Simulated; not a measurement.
# Mn2, PBEsol +U: a self-consistent calculation at fixed positions

Program: an electronic-structure code (development build), plane waves with its own PAW datasets. The cell is a known structure type with other elements put in, at an estimated volume. It was generated, and needn't be a real material.

## Input

Lengths are in Å, energies in eV and positions fractional. Keys for the starting density, mixing and convergence are left out.

```yaml
crystal:
  lattice:
    - [1.331135, 2.305589, 0.0]
    - [-1.331135, 2.305589, 0.0]
    - [0.0, 0.0, 4.942004]
  atoms:
    - { symbol: Mn, position: [0.33333, 0.33334, 0.25], spin: 4.5 }
    - { symbol: Mn, position: [0.66666, 0.66667, 0.75], spin: -4.5 }
kpoints:
  mp_grid: { grid: [8, 8, 4], shift: [0.0, 0.0, 0.0] }
magnetization:
  spin_polarized: true
  magnetic_field: 5.17
scf:
  occupations: { method: tetrahedron }
hamiltonian:
  pseudopotentials: { kind: paw }
  xc: pbesol
  hubbard:
    projectors: all-electron-ortho-atomic
    sites: [{ species: Mn, l: d, u_eff: 4.97 }]
basis:
  ecutwfc: 420
```

## Result

- Free energy: -7731.7185 eV per cell, -3865.8592 eV per atom (its zero depends on the PAW datasets)
- Valence electrons: 30
- k-points at the start of the run: 30
- Spin: collinear
- Total spin moment of the cell: about 0.0 μB

Electrons near each atom are the smooth valence density's integral over a sphere (radii in Å: Mn 1.40). The spheres may overlap, only waves up to 11 Å⁻¹ are summed, and the values aren't ionic charges. The spin moments are the program's own, from other spheres that don't overlap.

| Atom | Electrons | Spin moment, μB |
|---|---|---|
| Mn 1 | 14.31 | 4.18 |
| Mn 2 | 14.31 | -4.18 |

Long-wave Fourier components of the smooth valence density, as its integral over the cell times exp(-iG·r), in electrons:

| h k l | d, Å | Re | Im |
|---|---|---|---|
| 0 0 2 | 2.471 | -18.1 | 0.00 |
| 0 1 0 | 2.306 | -8.55 | 0.00 |
| 1 0 0 | 2.306 | -8.55 | 0.00 |
| 1 1 0 | 2.306 | -8.55 | 0.00 |
| 0 1 1 | 2.089 | -13.5 | 0.00 |
| 0 1 -1 | 2.089 | 13.5 | 0.00 |
| 1 0 1 | 2.089 | -13.5 | 0.00 |
| 1 0 -1 | 2.089 | 13.5 | 0.00 |
| 1 1 1 | 2.089 | 13.5 | 0.00 |
| 1 1 -1 | 2.089 | -13.5 | 0.00 |
| 1 1 2 | 1.686 | 6.23 | 0.00 |
| 1 1 -2 | 1.686 | 6.23 | 0.00 |
| 0 1 2 | 1.686 | 6.23 | 0.00 |
| 0 1 -2 | 1.686 | 6.23 | 0.00 |

This state isn't known to be the ground state.
